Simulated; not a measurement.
# Ru3LuB2, r2SCANh: a self-consistent calculation at fixed positions

Program: an electronic-structure code (development build), plane waves with its own PAW datasets. The cell is strained, with displaced atoms. It was generated, and needn't be a real material.

## Input

Lengths are in Å, energies in eV and positions fractional. Keys for the starting density, mixing and convergence are left out.

```yaml
crystal:
  lattice:
    - [2.788292, 4.721225, -0.119587]
    - [-2.755192, 4.702115, -0.153262]
    - [0.018673, -0.087352, 3.041237]
  atoms:
    - { symbol: Ru, position: [0.50492, 0.498479, 0.544298], spin: 2.0 }
    - { symbol: Ru, position: [0.495255, 0.997639, 0.49928], spin: 2.0 }
    - { symbol: Ru, position: [0.98797, 0.5094, 0.486846], spin: 2.0 }
    - { symbol: Lu, position: [0.000718, 0.997545, 0.980724] }
    - { symbol: B, position: [0.335147, 0.316559, 0.983804] }
    - { symbol: B, position: [0.652665, 0.652339, 0.965302] }
kpoints:
  mp_grid: { grid: [2, 2, 4], shift: [0, 0, 0] }
magnetization:
  spin_polarized: true
scf:
  occupations: { method: fermi_dirac }
hamiltonian:
  pseudopotentials: { kind: paw }
  xc: r2scanh
basis:
  ecutwfc: 500
```

## Result

The hybrid ran on the mesh above. Its free energy and density were then corrected to a 4×4×6 mesh, by adding the change that an r2SCAN run showed between the two meshes.

- Free energy: -32727.5973 eV per cell, -5454.5995 eV per atom (its zero depends on the PAW datasets)
- Valence electrons: 79
- k-points at the start of the run: 12
- Spin: collinear
- Total spin moment of the cell: about -0.3 μB

Electrons near each atom are the smooth valence density's integral over a sphere (radii in Å: Ru 1.40, Lu 1.40, B 1.15). The spheres may overlap, only waves up to 11 Å⁻¹ are summed, and the values aren't ionic charges. The spin moments are the program's own, from other spheres that don't overlap.

| Atom | Electrons | Spin moment, μB |
|---|---|---|
| Ru 1 | 15.70 | -0.10 |
| Ru 2 | 15.55 | -0.08 |
| Ru 3 | 15.46 | -0.08 |
| Lu 4 | 22.87 | 0.01 |
| B 5 | 3.07 | 0.00 |
| B 6 | 3.39 | 0.00 |

Long-wave Fourier components of the smooth valence density, as its integral over the cell times exp(-iG·r), in electrons:

| h k l | d, Å | Re | Im |
|---|---|---|---|
| 1 0 0 | 4.792 | 5.64 | 0.81 |
| 0 1 0 | 4.761 | 5.91 | 0.95 |
| 1 1 0 | 4.706 | 6.05 | -1.12 |
| 0 0 1 | 3.037 | -9.01 | 4.46 |
| 1 -1 0 | 2.772 | 9.68 | -2.21 |
| 2 1 0 | 2.739 | 9.51 | 0.85 |
| 1 2 0 | 2.721 | 9.44 | 0.23 |
| 1 1 -1 | 2.622 | 23.2 | -4.10 |
| 0 1 -1 | 2.608 | 22.6 | -0.44 |
| 1 0 -1 | 2.587 | 22.5 | 0.55 |
| 1 0 1 | 2.544 | 22.0 | -1.98 |
| 0 1 1 | 2.515 | 21.8 | -0.33 |
| 1 1 1 | 2.487 | 22.5 | 5.28 |
| 2 0 0 | 2.396 | 36.4 | 0.92 |

This state isn't known to be the ground state.
